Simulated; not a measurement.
# Al2Sn2Sc3, PBE: a self-consistent calculation at fixed positions

Program: an electronic-structure code (development build), plane waves with its own PAW datasets. The cell is a known structure type with other elements put in, then strained and with its atoms displaced. It was generated, and needn't be a real material.

## Input

Lengths are in Å, energies in eV and positions fractional. Keys for the starting density, mixing and convergence are left out.

```yaml
crystal:
  lattice:
    - [0.022947, -0.080878, 4.776877]
    - [4.255041, -0.048001, 0.020157]
    - [2.008249, 9.501259, -2.537905]
  atoms:
    - { symbol: Al, position: [0.418919, 0.127386, 0.850698] }
    - { symbol: Al, position: [0.603253, 0.910983, 0.13755] }
    - { symbol: Sn, position: [0.317751, 0.646038, 0.699978] }
    - { symbol: Sn, position: [0.623839, 0.381971, 0.286958] }
    - { symbol: Sc, position: [0.044283, 0.506355, 0.017674] }
    - { symbol: Sc, position: [0.18213, 0.851759, 0.382701] }
    - { symbol: Sc, position: [0.786726, 0.178563, 0.621541] }
kpoints:
  mp_grid: { grid: [4, 4, 2], shift: [0.0, 0.0, 0.5] }
magnetization:
  spin_polarized: false
scf:
  occupations: { method: fermi_dirac }
  lower_state_search: "off"
hamiltonian:
  pseudopotentials: { kind: paw }
  xc: pbe
basis:
  ecutwfc: 420
```

## Result

- Free energy: -19531.4782 eV per cell, -2790.2112 eV per atom (its zero depends on the PAW datasets)
- Energy extrapolated to zero smearing: -19531.3786 eV per cell
- Valence electrons: 67
- k-points at the start of the run: 16
- Spin: not polarised

Electrons near each atom are the smooth valence density's integral over a sphere (radii in Å: Al 1.40, Sn 1.40, Sc 1.40). The spheres may overlap, only waves up to 11 Å⁻¹ are summed, and the values aren't ionic charges.

| Atom | Electrons |
|---|---|
| Al 1 | 2.11 |
| Al 2 | 2.11 |
| Sn 3 | 12.43 |
| Sn 4 | 12.40 |
| Sc 5 | 9.20 |
| Sc 6 | 9.27 |
| Sc 7 | 9.27 |

Long-wave Fourier components of the smooth valence density, as its integral over the cell times exp(-iG·r), in electrons:

| h k l | d, Å | Re | Im |
|---|---|---|---|
| 0 0 1 | 9.479 | -8.70 | -1.11 |
| 0 0 2 | 4.739 | -10.0 | -3.51 |
| 1 0 -1 | 4.667 | -1.61 | -2.29 |
| 1 0 0 | 4.594 | -1.41 | -3.87 |
| 0 1 0 | 4.171 | -11.5 | 0.52 |
| 0 1 1 | 4.131 | -12.8 | 1.12 |
| 1 0 -2 | 3.873 | 11.0 | -0.23 |
| 1 0 1 | 3.749 | 11.5 | 0.11 |
| 0 1 -1 | 3.566 | -4.09 | -1.55 |
| 0 1 2 | 3.493 | 0.44 | 3.09 |
| 1 1 0 | 3.191 | 22.4 | 3.99 |
| 1 -1 -1 | 3.162 | 21.7 | 7.41 |
| 0 0 3 | 3.160 | 25.5 | -1.07 |
| 1 1 -1 | 3.060 | -16.3 | 1.20 |

This state isn't known to be the ground state.
